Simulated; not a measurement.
# F6CrHg, RPBE +U: a self-consistent calculation at fixed positions

Program: an electronic-structure code (development build), plane waves with its own PAW datasets. The cell is a slab in vacuum. It was generated, and needn't be a real material.

## Input

Lengths are in Å, energies in eV and positions fractional. Keys for the starting density, mixing and convergence are left out.

```yaml
crystal:
  lattice:
    - [5.566556, 0.0, 0.0]
    - [-2.341329, -4.486405, 0.0]
    - [0.0, 0.0, 13.243157]
  atoms:
    - { symbol: F, position: [0.640361, 0.809225, 0.175052] }
    - { symbol: F, position: [0.736794, 0.350298, 0.069812] }
    - { symbol: F, position: [0.539838, 0.266365, 0.285423] }
    - { symbol: F, position: [0.198721, 0.407407, 0.013143] }
    - { symbol: F, position: [0.123844, 0.902035, 0.105682] }
    - { symbol: F, position: [0.048218, 0.372368, 0.219559] }
    - { symbol: Cr, position: [0.907257, 0.105566, 0.098859] }
    - { symbol: Hg, position: [0.303977, 0.813934, 0.253858] }
kpoints:
  mp_grid: { grid: [4, 4, 1], shift: [0.5, 0.0, 0.0] }
magnetization:
  spin_polarized: true
scf:
  occupations: { method: fermi_dirac }
hamiltonian:
  pseudopotentials: { kind: paw }
  xc: rpbe
  hubbard:
    projectors: all-electron-ortho-atomic
    sites: [{ species: Cr, l: d, u: 3.25, j: 0.57 }]
basis:
  ecutwfc: 420
```

## Result

- Free energy: -22068.4228 eV per cell, -2758.5529 eV per atom (its zero depends on the PAW datasets)
- Energy extrapolated to zero smearing: -22068.3938 eV per cell
- Valence electrons: 76
- k-points at the start of the run: 8
- Spin: collinear
- Total spin moment of the cell: about 2.0 μB

Electrons near each atom are the smooth valence density's integral over a sphere (radii in Å: F 0.96, Cr 1.40, Hg 1.40). The spheres may overlap, only waves up to 11 Å⁻¹ are summed, and the values aren't ionic charges. The spin moments are the program's own, from other spheres that don't overlap.

| Atom | Electrons | Spin moment, μB |
|---|---|---|
| F 1 | 6.72 | -0.03 |
| F 2 | 6.60 | -0.11 |
| F 3 | 6.60 | -0.03 |
| F 4 | 6.59 | -0.11 |
| F 5 | 6.67 | -0.03 |
| F 6 | 6.69 | -0.01 |
| Cr 7 | 13.64 | 1.91 |
| Hg 8 | 18.49 | -0.02 |

Eigenvalues of the Hubbard occupation matrices (spin up; spin down):

- Cr 7 3d: 0.23 0.40 0.53 0.97 0.97; 0.10 0.10 0.16 0.18 0.30

Long-wave Fourier components of the smooth valence density, as its integral over the cell times exp(-iG·r), in electrons:

| h k l | d, Å | Re | Im |
|---|---|---|---|
| 0 0 1 | 13.243 | 32.1 | -54.7 |
| 0 0 2 | 6.622 | -17.4 | -28.6 |
| 1 0 0 | 4.935 | 5.87 | -8.78 |
| 1 0 1 | 4.624 | 5.58 | 3.76 |
| 1 0 -1 | 4.624 | 21.4 | 2.01 |
| 1 -1 0 | 4.520 | -15.0 | 9.90 |
| 0 1 0 | 4.486 | 8.04 | -2.45 |
| 0 0 3 | 4.414 | -2.63 | 2.98 |
| 1 -1 1 | 4.278 | 6.50 | 26.1 |
| 1 -1 -1 | 4.278 | -1.81 | -4.84 |
| 0 1 1 | 4.249 | 7.09 | -17.0 |
| 0 1 -1 | 4.249 | -2.21 | 1.45 |
| 1 0 2 | 3.957 | 20.8 | -3.92 |
| 1 0 -2 | 3.957 | 4.44 | 24.7 |

This state isn't known to be the ground state.
